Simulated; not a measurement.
# W4B2, r2SCAN: a self-consistent calculation at fixed positions

Program: an electronic-structure code (development build), plane waves with its own PAW datasets. The cell is a known structure type with other elements put in, at an estimated volume. It was generated, and needn't be a real material.

## Input

Lengths are in Å, energies in eV and positions fractional. Keys for the starting density, mixing and convergence are left out.

```yaml
crystal:
  lattice:
    - [-2.813686, 2.813686, 2.403832]
    - [2.813686, -2.813686, 2.403832]
    - [2.813686, 2.813686, -2.403832]
  atoms:
    - { symbol: W, position: [0.6697, 0.1697, 0.8394] }
    - { symbol: W, position: [0.1697, 0.3303, 0.5] }
    - { symbol: W, position: [0.3303, 0.8303, 0.1606] }
    - { symbol: W, position: [0.8303, 0.6697, 0.5] }
    - { symbol: B, position: [0.25, 0.25, 0.0] }
    - { symbol: B, position: [0.75, 0.75, 0.0] }
kpoints:
  mp_grid: { grid: [5, 5, 5], shift: [0.0, 0.0, 0.0] }
magnetization:
  spin_polarized: false
scf:
  occupations: { method: gaussian, width: 0.0655 }
  lower_state_search: "off"
hamiltonian:
  pseudopotentials: { kind: paw }
  xc: r2scan
basis:
  ecutwfc: 500
```

## Result

- Free energy: -41903.8404 eV per cell, -6983.9734 eV per atom (its zero depends on the PAW datasets)
- Energy extrapolated to zero smearing: -41903.8374 eV per cell
- Valence electrons: 62
- k-points at the start of the run: 18
- Spin: not polarised

Electrons near each atom are the smooth valence density's integral over a sphere (radii in Å: W 1.40, B 1.15). The spheres may overlap, only waves up to 11 Å⁻¹ are summed, and the values aren't ionic charges.

| Atom | Electrons |
|---|---|
| W 1 | 12.67 |
| W 2 | 12.67 |
| W 3 | 12.67 |
| W 4 | 12.67 |
| B 5 | 3.02 |
| B 6 | 3.02 |

Long-wave Fourier components of the smooth valence density, as its integral over the cell times exp(-iG·r), in electrons:

| h k l | d, Å | Re | Im |
|---|---|---|---|
| 0 0 1 | 3.979 | -5.17 | 0.00 |
| 1 -1 0 | 3.979 | -5.17 | 0.00 |
| 1 -1 1 | 2.814 | -12.0 | 0.00 |
| 1 -1 -1 | 2.814 | -12.0 | 0.00 |
| 1 1 -1 | 2.404 | 19.8 | 0.00 |
| 0 1 1 | 2.230 | 14.0 | 0.00 |
| 0 1 -2 | 2.230 | -14.0 | 0.00 |
| 1 0 1 | 2.230 | -14.0 | 0.00 |
| 1 0 -2 | 2.230 | 14.0 | 0.00 |
| 2 -1 0 | 2.230 | 14.0 | 0.00 |
| 1 -2 0 | 2.230 | -14.0 | 0.00 |
| 1 -2 1 | 2.230 | 14.0 | 0.00 |
| 2 -1 -1 | 2.230 | -14.0 | 0.00 |
| 0 2 -1 | 2.058 | -5.00 | 0.00 |

This state isn't known to be the ground state.
